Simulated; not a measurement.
# Se3Lu3Hg4S4, r2SCAN: a self-consistent calculation at fixed positions

Program: an electronic-structure code (development build), plane waves with its own PAW datasets. The cell is a stack of two films. It was generated, and needn't be a real material.

## Input

Lengths are in Å, energies in eV and positions fractional. Keys for the starting density, mixing and convergence are left out.

```yaml
crystal:
  lattice:
    - [4.288774, -0.019816, -0.072429]
    - [2.127226, 3.381466, 0.003336]
    - [-0.435287, 0.274465, 24.086442]
  atoms:
    - { symbol: Se, position: [0.130624, 0.811146, 0.042008] }
    - { symbol: Se, position: [0.485213, 0.130324, 0.166412] }
    - { symbol: Se, position: [0.834165, 0.438177, 0.308717] }
    - { symbol: Lu, position: [0.771418, 0.538233, 0.095615] }
    - { symbol: Lu, position: [0.228961, 0.809784, 0.234678] }
    - { symbol: Lu, position: [0.569908, 0.14327, 0.358324] }
    - { symbol: Hg, position: [0.883588, 0.400054, 0.517612] }
    - { symbol: Hg, position: [0.286762, 0.695732, 0.669638] }
    - { symbol: Hg, position: [0.607416, 0.005175, 0.793196] }
    - { symbol: Hg, position: [0.954165, 0.31801, 0.93731] }
    - { symbol: S, position: [0.35404, 0.636053, 0.453995] }
    - { symbol: S, position: [0.574336, 0.998787, 0.577248] }
    - { symbol: S, position: [0.979468, 0.399859, 0.73943] }
    - { symbol: S, position: [0.278989, 0.673466, 0.881407] }
kpoints:
  mp_grid: { grid: [5, 5, 1], shift: [0.0, 0.5, 0.5] }
magnetization:
  spin_polarized: false
scf:
  occupations: { method: cold, width: 0.0337 }
  lower_state_search: "off"
hamiltonian:
  pseudopotentials: { kind: paw }
  xc: r2scan
basis:
  ecutwfc: 500
```

## Result

- Free energy: -119608.9581 eV per cell, -8543.4970 eV per atom (its zero depends on the PAW datasets)
- Energy extrapolated to zero smearing: -119608.9573 eV per cell
- Valence electrons: 227
- k-points at the start of the run: 13
- Spin: not polarised

Electrons near each atom are the smooth valence density's integral over a sphere (radii in Å: Se 1.40, Lu 1.40, Hg 1.40, S 1.32). The spheres may overlap, only waves up to 11 Å⁻¹ are summed, and the values aren't ionic charges.

| Atom | Electrons |
|---|---|
| Se 1 | 15.19 |
| Se 2 | 15.27 |
| Se 3 | 15.42 |
| Lu 4 | 22.90 |
| Lu 5 | 22.88 |
| Lu 6 | 22.94 |
| Hg 7 | 18.52 |
| Hg 8 | 18.36 |
| Hg 9 | 18.48 |
| Hg 10 | 18.45 |
| S 11 | 5.25 |
| S 12 | 5.12 |
| S 13 | 5.23 |
| S 14 | 5.12 |

Long-wave Fourier components of the smooth valence density, as its integral over the cell times exp(-iG·r), in electrons:

| h k l | d, Å | Re | Im |
|---|---|---|---|
| 0 0 1 | 24.071 | 12.1 | -33.3 |
| 0 0 2 | 12.036 | -17.3 | -7.97 |
| 0 0 3 | 8.024 | 5.92 | -5.24 |
| 0 0 4 | 6.018 | 1.46 | -17.7 |
| 0 0 5 | 4.814 | -24.8 | 15.0 |
| 0 0 6 | 4.012 | 5.75 | -7.71 |
| 1 0 0 | 3.638 | -2.42 | 12.8 |
| 1 0 -1 | 3.620 | 11.7 | -9.31 |
| 1 1 0 | 3.609 | 7.29 | -20.1 |
| 1 1 -1 | 3.578 | 4.74 | -5.69 |
| 1 0 1 | 3.575 | 23.3 | 4.83 |
| 1 1 1 | 3.560 | -6.41 | -18.2 |
| 1 0 -2 | 3.524 | 52.0 | 22.6 |
| 1 1 -2 | 3.473 | 11.6 | -14.8 |

This state isn't known to be the ground state.
